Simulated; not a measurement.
# ReO6Sr2ZnSe4BP, r2SCAN +U: a self-consistent calculation at fixed positions

Program: an electronic-structure code (development build), plane waves with its own PAW datasets. The cell is a stack of two films. It was generated, and needn't be a real material.

## Input

Lengths are in Å, energies in eV and positions fractional. Keys for the starting density, mixing and convergence are left out.

```yaml
crystal:
  lattice:
    - [5.696574, 0.026484, 0.014013]
    - [-0.025631, -5.448771, -0.006166]
    - [0.023479, 0.010675, 9.623429]
  atoms:
    - { symbol: Re, position: [0.932339, 0.861601, 0.30647] }
    - { symbol: O, position: [0.446765, 0.407893, 0.098022] }
    - { symbol: O, position: [0.951685, 0.867229, 0.125873] }
    - { symbol: O, position: [0.734263, 0.59551, 0.316443] }
    - { symbol: O, position: [0.225259, 0.646153, 0.317403] }
    - { symbol: O, position: [0.191071, 0.126487, 0.296462] }
    - { symbol: O, position: [0.67415, 0.06406, 0.291377] }
    - { symbol: Sr, position: [0.396472, 0.893901, 0.09113] }
    - { symbol: Sr, position: [0.972591, 0.356011, 0.107886] }
    - { symbol: Zn, position: [0.443628, 0.369826, 0.313168] }
    - { symbol: Se, position: [0.356682, 0.781699, 0.597813] }
    - { symbol: Se, position: [0.003157, 0.249539, 0.593357] }
    - { symbol: Se, position: [0.412616, 0.236737, 0.845693] }
    - { symbol: Se, position: [0.023281, 0.821196, 0.819825] }
    - { symbol: B, position: [0.220528, 0.994993, 0.703588] }
    - { symbol: P, position: [0.193203, 0.534905, 0.714928] }
kpoints:
  mp_grid: { grid: [3, 4, 2], shift: [0.0, 0.0, 0.0] }
magnetization:
  spin_polarized: false
scf:
  occupations: { method: gaussian, width: 0.0562 }
  lower_state_search: "off"
hamiltonian:
  pseudopotentials: { kind: paw }
  xc: r2scan
  hubbard:
    projectors: all-electron-ortho-atomic
    sites: [{ species: Re, l: d, u: 3.26, j: 0.68 }]
basis:
  ecutwfc: 500
```

## Result

- Free energy: -47553.3006 eV per cell, -2972.0813 eV per atom (its zero depends on the PAW datasets)
- Energy extrapolated to zero smearing: -47553.2959 eV per cell
- Valence electrons: 155
- k-points at the start of the run: 14
- Spin: not polarised

Electrons near each atom are the smooth valence density's integral over a sphere (radii in Å: Re 1.40, O 0.95, Sr 1.40, Zn 1.40, Se 1.40, B 1.15, P 1.39). The spheres may overlap, only waves up to 11 Å⁻¹ are summed, and the values aren't ionic charges.

| Atom | Electrons |
|---|---|
| Re 1 | 14.63 |
| O 2 | 5.58 |
| O 3 | 5.85 |
| O 4 | 5.73 |
| O 5 | 5.65 |
| O 6 | 5.70 |
| O 7 | 5.73 |
| Sr 8 | 8.03 |
| Sr 9 | 7.99 |
| Zn 10 | 11.64 |
| Se 11 | 15.79 |
| Se 12 | 15.16 |
| Se 13 | 15.08 |
| Se 14 | 15.59 |
| B 15 | 3.62 |
| P 16 | 5.48 |

Eigenvalues of the Hubbard occupation matrices (for one spin):

- Re 1 5d: 0.41 0.44 0.45 0.46 0.60

Long-wave Fourier components of the smooth valence density, as its integral over the cell times exp(-iG·r), in electrons:

| h k l | d, Å | Re | Im |
|---|---|---|---|
| 0 0 1 | 9.623 | -5.60 | -13.0 |
| 1 0 0 | 5.696 | 11.2 | -29.1 |
| 0 1 0 | 5.449 | 10.7 | 1.73 |
| 1 0 1 | 4.912 | 12.7 | 6.37 |
| 1 0 -1 | 4.891 | -24.1 | -1.83 |
| 0 0 2 | 4.812 | -34.8 | -0.20 |
| 0 1 -1 | 4.746 | 0.52 | -8.75 |
| 0 1 1 | 4.737 | 3.36 | 0.95 |
| 1 -1 0 | 3.956 | 13.3 | -13.2 |
| 1 1 0 | 3.919 | 13.5 | 14.6 |
| 1 0 2 | 3.685 | -11.3 | -6.11 |
| 1 0 -2 | 3.667 | 0.43 | 7.96 |
| 1 -1 1 | 3.665 | 8.27 | -37.1 |
| 1 -1 -1 | 3.652 | 5.16 | -7.57 |

This state isn't known to be the ground state.
